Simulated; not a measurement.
# Li2CaH4Si2DyAu2, RPBE: a self-consistent calculation at fixed positions

Program: an electronic-structure code (development build), plane waves with its own PAW datasets. The cell is a stack of two films. It was generated, and needn't be a real material.

## Input

Lengths are in Å, energies in eV and positions fractional. Keys for the starting density, mixing and convergence are left out.

```yaml
crystal:
  lattice:
    - [6.362104, -0.022788, -0.010775]
    - [1.279126, 3.797151, -0.001818]
    - [-0.013914, 0.000801, 8.245947]
  atoms:
    - { symbol: Li, position: [0.217711, 0.099465, 0.252906] }
    - { symbol: Li, position: [0.665074, 0.389362, 0.396477] }
    - { symbol: Ca, position: [0.861127, 0.764679, 0.105602] }
    - { symbol: H, position: [0.5748, 0.923648, 0.172632] }
    - { symbol: H, position: [0.139621, 0.643777, 0.032328] }
    - { symbol: H, position: [0.946406, 0.736118, 0.319001] }
    - { symbol: H, position: [0.864192, 0.286706, 0.114781] }
    - { symbol: Si, position: [0.168955, 0.286843, 0.802744] }
    - { symbol: Si, position: [0.775355, 0.464301, 0.921209] }
    - { symbol: Dy, position: [0.824248, 0.939504, 0.625827] }
    - { symbol: Au, position: [0.386902, 0.64191, 0.736114] }
    - { symbol: Au, position: [0.234609, 0.227162, 0.525789] }
kpoints:
  mp_grid: { grid: [3, 5, 3], shift: [0.5, 0.0, 0.5] }
magnetization:
  spin_polarized: false
scf:
  occupations: { method: fermi_dirac }
  lower_state_search: "off"
hamiltonian:
  pseudopotentials: { kind: paw }
  xc: rpbe
total_charge: 1
basis:
  ecutwfc: 420
```

## Result

- Free energy: -40516.1732 eV per cell, -3376.3478 eV per atom (its zero depends on the PAW datasets)
- Energy extrapolated to zero smearing: -40515.7178 eV per cell
- Valence electrons: 85
- k-points at the start of the run: 23
- Spin: not polarised

Electrons near each atom are the smooth valence density's integral over a sphere (radii in Å: Li 1.40, Ca 1.40, H 0.66, Si 1.40, Dy 1.40, Au 1.40). The spheres may overlap, only waves up to 11 Å⁻¹ are summed, and the values aren't ionic charges.

| Atom | Electrons |
|---|---|
| Li 1 | 2.59 |
| Li 2 | 2.39 |
| Ca 3 | 9.24 |
| H 4 | 0.64 |
| H 5 | 0.63 |
| H 6 | 0.63 |
| H 7 | 0.71 |
| Si 8 | 3.44 |
| Si 9 | 3.39 |
| Dy 10 | 17.76 |
| Au 11 | 17.88 |
| Au 12 | 17.90 |

Long-wave Fourier components of the smooth valence density, as its integral over the cell times exp(-iG·r), in electrons:

| h k l | d, Å | Re | Im |
|---|---|---|---|
| 0 0 1 | 8.246 | -21.2 | 25.9 |
| 1 0 0 | 6.037 | 4.48 | -4.94 |
| 1 0 -1 | 4.878 | -6.59 | 18.9 |
| 1 0 1 | 4.863 | 6.80 | 2.19 |
| 0 0 2 | 4.123 | -1.14 | -25.4 |
| 1 1 0 | 3.804 | -4.49 | 9.70 |
| 0 1 0 | 3.802 | 5.40 | 5.87 |
| 1 1 -1 | 3.457 | 10.3 | -17.2 |
| 0 1 1 | 3.453 | -17.6 | 12.3 |
| 0 1 -1 | 3.452 | -2.80 | 14.7 |
| 1 1 1 | 3.452 | 0.59 | 9.86 |
| 1 0 -2 | 3.410 | 1.38 | 8.66 |
| 1 0 2 | 3.399 | 20.9 | -8.30 |
| 2 0 0 | 3.018 | -21.4 | 22.3 |

This state isn't known to be the ground state.
